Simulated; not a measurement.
# Y4Na4O8, PBE: a self-consistent calculation at fixed positions

Program: an electronic-structure code (development build), plane waves with its own PAW datasets. The cell is a slab in vacuum. It was generated, and needn't be a real material.

## Input

Lengths are in Å, energies in eV and positions fractional. Keys for the starting density, mixing and convergence are left out.

```yaml
crystal:
  lattice:
    - [6.093299, 0.0, 0.0]
    - [1.784152, -7.197966, 0.0]
    - [0.0, 0.0, 20.52767449]
  atoms:
    - { symbol: "Y", position: [0.368927, 0.193026, 0.54392575] }
    - { symbol: "Y", position: [0.041973, 0.5624, 0.45623292] }
    - { symbol: Na, position: [0.5028, 0.761165, 0.48018405] }
    - { symbol: Na, position: [0.921715, 0.978091, 0.5176847] }
    - { symbol: "Y", position: [0.221759, 0.656431, 0.60784725] }
    - { symbol: "Y", position: [0.213539, 0.077659, 0.39035229] }
    - { symbol: O, position: [0.690227, 0.111184, 0.60964771] }
    - { symbol: O, position: [0.029123, 0.244463, 0.48446126] }
    - { symbol: O, position: [0.737602, 0.620185, 0.39088526] }
    - { symbol: O, position: [0.391245, 0.452709, 0.51673713] }
    - { symbol: Na, position: [0.624733, 0.333992, 0.42139649] }
    - { symbol: Na, position: [0.773065, 0.39553, 0.5824111] }
    - { symbol: O, position: [0.084585, 0.842743, 0.41218432] }
    - { symbol: O, position: [0.849805, 0.672863, 0.55253585] }
    - { symbol: O, position: [0.305878, 0.89283, 0.57282015] }
    - { symbol: O, position: [0.545253, 0.058018, 0.4512519] }
kpoints:
  mp_grid: { grid: [3, 3, 1], shift: [0.0, 0.5, 0.0] }
magnetization:
  spin_polarized: false
scf:
  occupations: { method: fermi_dirac }
hamiltonian:
  pseudopotentials: { kind: paw }
  xc: pbe
basis:
  ecutwfc: 420
```

## Result

- Free energy: -25890.3057 eV per cell, -1618.1441 eV per atom (its zero depends on the PAW datasets)
- Energy extrapolated to zero smearing: -25890.2811 eV per cell
- Valence electrons: 128
- k-points at the start of the run: 5
- Spin: not polarised

Electrons near each atom are the smooth valence density's integral over a sphere (radii in Å: Y 1.40, Na 1.40, O 0.95). The spheres may overlap, only waves up to 11 Å⁻¹ are summed, and the values aren't ionic charges.

| Atom | Electrons |
|---|---|
| Y 1 | 9.11 |
| Y 2 | 8.92 |
| Na 3 | 8.42 |
| Na 4 | 8.41 |
| Y 5 | 8.92 |
| Y 6 | 8.92 |
| O 7 | 5.46 |
| O 8 | 5.60 |
| O 9 | 5.48 |
| O 10 | 5.68 |
| Na 11 | 8.35 |
| Na 12 | 8.37 |
| O 13 | 5.58 |
| O 14 | 5.53 |
| O 15 | 5.61 |
| O 16 | 5.58 |

Long-wave Fourier components of the smooth valence density, as its integral over the cell times exp(-iG·r), in electrons:

| h k l | d, Å | Re | Im |
|---|---|---|---|
| 0 0 1 | 20.528 | -114 | -0.32 |
| 0 0 2 | 10.264 | 77.4 | 0.32 |
| 0 1 0 | 7.198 | 1.44 | -0.04 |
| 0 0 3 | 6.843 | -33.6 | 0.13 |
| 0 1 1 | 6.793 | -1.49 | -1.76 |
| 0 1 -1 | 6.793 | -0.74 | 2.61 |
| 1 0 0 | 5.914 | -0.26 | -2.45 |
| 0 1 2 | 5.893 | 0.89 | 1.80 |
| 0 1 -2 | 5.893 | -0.01 | -4.38 |
| 1 0 1 | 5.683 | 0.21 | 0.14 |
| 1 0 -1 | 5.683 | 0.64 | 4.09 |
| 1 1 0 | 5.228 | 4.18 | -0.79 |
| 0 0 4 | 5.132 | -1.93 | -0.82 |
| 1 0 2 | 5.124 | -0.66 | 1.23 |

This state isn't known to be the ground state.
